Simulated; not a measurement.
# Sb2Ce2Pd2, PBE: a self-consistent calculation at fixed positions

Program: an electronic-structure code (development build), plane waves with its own PAW datasets. The cell is a known structure type with other elements put in, at an estimated volume. It was generated, and needn't be a real material.

## Input

Lengths are in Å, energies in eV and positions fractional. Keys for the starting density, mixing and convergence are left out.

```yaml
crystal:
  lattice:
    - [3.399947, 3.399947, 6.799894]
    - [6.799894, 3.399947, 3.399947]
    - [3.399947, 6.799894, 3.399947]
  atoms:
    - { symbol: Sb, position: [0.25, 0.25, 0.25] }
    - { symbol: Sb, position: [0.75, 0.75, 0.75] }
    - { symbol: Ce, position: [0.0, 0.0, 0.0], spin: 1, spin_axis: [-0.20599, -0.55981, -0.80261] }
    - { symbol: Ce, position: [0.5, 0.5, 0.5], spin: 1, spin_axis: [-0.01756, -0.85796, -0.51342] }
    - { symbol: Pd, position: [0.125, 0.125, 0.125], spin: 1, spin_axis: [-0.78214, 0.29475, 0.54899] }
    - { symbol: Pd, position: [0.625, 0.625, 0.625], spin: 1, spin_axis: [-0.63004, 0.23329, -0.74069] }
kpoints:
  mp_grid: { grid: [5, 5, 5], shift: [0.5, 0.5, 0.5] }
magnetization:
  noncollinear: true
  spin_orbit: false
scf:
  occupations: { method: cold, width: 0.298 }
hamiltonian:
  pseudopotentials: { kind: paw }
  xc: pbe
basis:
  ecutwfc: 420
```

## Result

- Free energy: -40071.8860 eV per cell, -6678.6477 eV per atom (its zero depends on the PAW datasets)
- Energy extrapolated to zero smearing: -40071.7989 eV per cell
- Valence electrons: 90
- k-points at the start of the run: 35
- Spin: spinor wavefunctions
- Total spin moment of the cell: about (-0.2, -1.4, -1.3) μB

Electrons near each atom are the smooth valence density's integral over a sphere (radii in Å: Sb 1.40, Ce 1.40, Pd 1.40). The spheres may overlap, only waves up to 11 Å⁻¹ are summed, and the values aren't ionic charges. The spin moments are the program's own, under a smooth weight round each atom that overlaps its neighbours', so an atom can show some of a neighbour's spin and they needn't add up to the total.

| Atom | Electrons | Spin moment (x, y, z), μB |
|---|---|---|
| Sb 1 | 13.16 | 0.00, 0.00, 0.00 |
| Sb 2 | 13.16 | 0.00, 0.00, 0.00 |
| Ce 3 | 9.35 | -0.11, -0.59, -0.55 |
| Ce 4 | 9.35 | -0.11, -0.59, -0.55 |
| Pd 5 | 17.35 | 0.00, 0.00, 0.00 |
| Pd 6 | 17.35 | 0.00, 0.00, 0.00 |

Long-wave Fourier components of the smooth valence density, as the integral over the cell of the density times exp(-iG·r), in electrons:

| h k l | d, Å | Re | Im |
|---|---|---|---|
| 1 0 1 | 3.926 | -8.34 | -27.8 |
| 0 1 1 | 3.926 | -8.34 | -27.8 |
| 1 1 0 | 3.926 | -8.34 | -27.8 |
| 2 2 2 | 3.926 | -8.34 | 27.8 |
| 1 1 2 | 3.400 | 5.12 | 0.00 |
| 2 1 1 | 3.400 | 5.12 | 0.00 |
| 1 2 1 | 3.400 | 5.12 | 0.00 |
| 0 1 -1 | 2.404 | 38.9 | 0.00 |
| 1 -1 0 | 2.404 | 38.9 | 0.00 |
| 1 0 -1 | 2.404 | 38.9 | 0.00 |
| 3 2 3 | 2.404 | 38.9 | 0.00 |
| 3 3 2 | 2.404 | 38.9 | 0.00 |
| 2 3 3 | 2.404 | 38.9 | 0.00 |
| 0 0 2 | 2.050 | -8.53 | -15.2 |

This state isn't known to be the ground state. An open f shell has many self-consistent states, and a run often ends in a higher one.
